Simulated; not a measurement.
# Zn2C2Br6, a composed functional: a self-consistent calculation at fixed positions

Program: an electronic-structure code (development build), plane waves with its own PAW datasets. The cell is a known structure type with other elements put in, then strained and with its atoms displaced. It was generated, and needn't be a real material.

## Input

Lengths are in Å, energies in eV and positions fractional. Keys for the starting density, mixing and convergence are left out.

```yaml
crystal:
  lattice:
    - [6.371039, 0.042601, 0.052258]
    - [-3.148626, 5.644991, -0.056344]
    - [-3.11697, 1.829909, 7.037212]
  atoms:
    - { symbol: Zn, position: [0.997535, 0.99481, 0.9901] }
    - { symbol: Zn, position: [0.501824, 0.488536, 0.496002] }
    - { symbol: C, position: [0.255269, 0.754071, 0.751038] }
    - { symbol: C, position: [0.754713, 0.247283, 0.247833] }
    - { symbol: Br, position: [0.514435, 0.746323, 0.740493] }
    - { symbol: Br, position: [0.245115, 0.028483, 0.745749] }
    - { symbol: Br, position: [0.97096, 0.479603, 0.746071] }
    - { symbol: Br, position: [0.472041, 0.251838, 0.255714] }
    - { symbol: Br, position: [0.752704, 0.976568, 0.243483] }
    - { symbol: Br, position: [0.039865, 0.5257, 0.257176] }
kpoints:
  mp_grid: { grid: [4, 4, 3], shift: [0.0, 0.5, 0.0] }
magnetization:
  spin_polarized: false
scf:
  occupations: { method: fermi_dirac }
  lower_state_search: "off"
hamiltonian:
  pseudopotentials: { kind: paw }
  xc: { exchange: { b88: 0.13, pbe: 0.87 }, correlation: pbe }
basis:
  ecutwfc: 420
```

## Result

- Free energy: -23841.9184 eV per cell, -2384.1918 eV per atom (its zero depends on the PAW datasets)
- Energy extrapolated to zero smearing: -23841.8524 eV per cell
- Valence electrons: 74
- k-points at the start of the run: 24
- Spin: not polarised

Electrons near each atom are the smooth valence density's integral over a sphere (radii in Å: Zn 1.40, C 1.06, Br 1.40). The spheres may overlap, only waves up to 11 Å⁻¹ are summed, and the values aren't ionic charges.

| Atom | Electrons |
|---|---|
| Zn 1 | 10.98 |
| Zn 2 | 11.00 |
| C 3 | 4.32 |
| C 4 | 4.16 |
| Br 5 | 6.49 |
| Br 6 | 6.35 |
| Br 7 | 6.30 |
| Br 8 | 6.28 |
| Br 9 | 6.39 |
| Br 10 | 6.27 |

Long-wave Fourier components of the smooth valence density, as its integral over the cell times exp(-iG·r), in electrons:

| h k l | d, Å | Re | Im |
|---|---|---|---|
| 0 0 1 | 7.072 | -0.82 | 0.41 |
| 0 1 0 | 5.489 | -0.07 | -0.41 |
| 1 0 0 | 5.413 | 0.11 | -0.49 |
| 1 -1 -1 | 5.318 | -0.55 | 0.67 |
| 0 1 1 | 4.975 | 7.58 | 1.77 |
| 1 -1 0 | 4.937 | 7.52 | -0.59 |
| 1 0 -1 | 4.924 | 7.79 | -0.36 |
| 0 1 -1 | 3.893 | 30.6 | 0.14 |
| 1 0 1 | 3.863 | 29.9 | 1.08 |
| 1 -1 -2 | 3.789 | 28.6 | -2.68 |
| 0 0 2 | 3.536 | -8.04 | 1.06 |
| 1 -1 1 | 3.397 | 0.67 | 0.93 |
| 0 1 2 | 3.379 | 0.43 | -0.25 |
| 1 0 -2 | 3.364 | -0.48 | -0.16 |

This state isn't known to be the ground state.
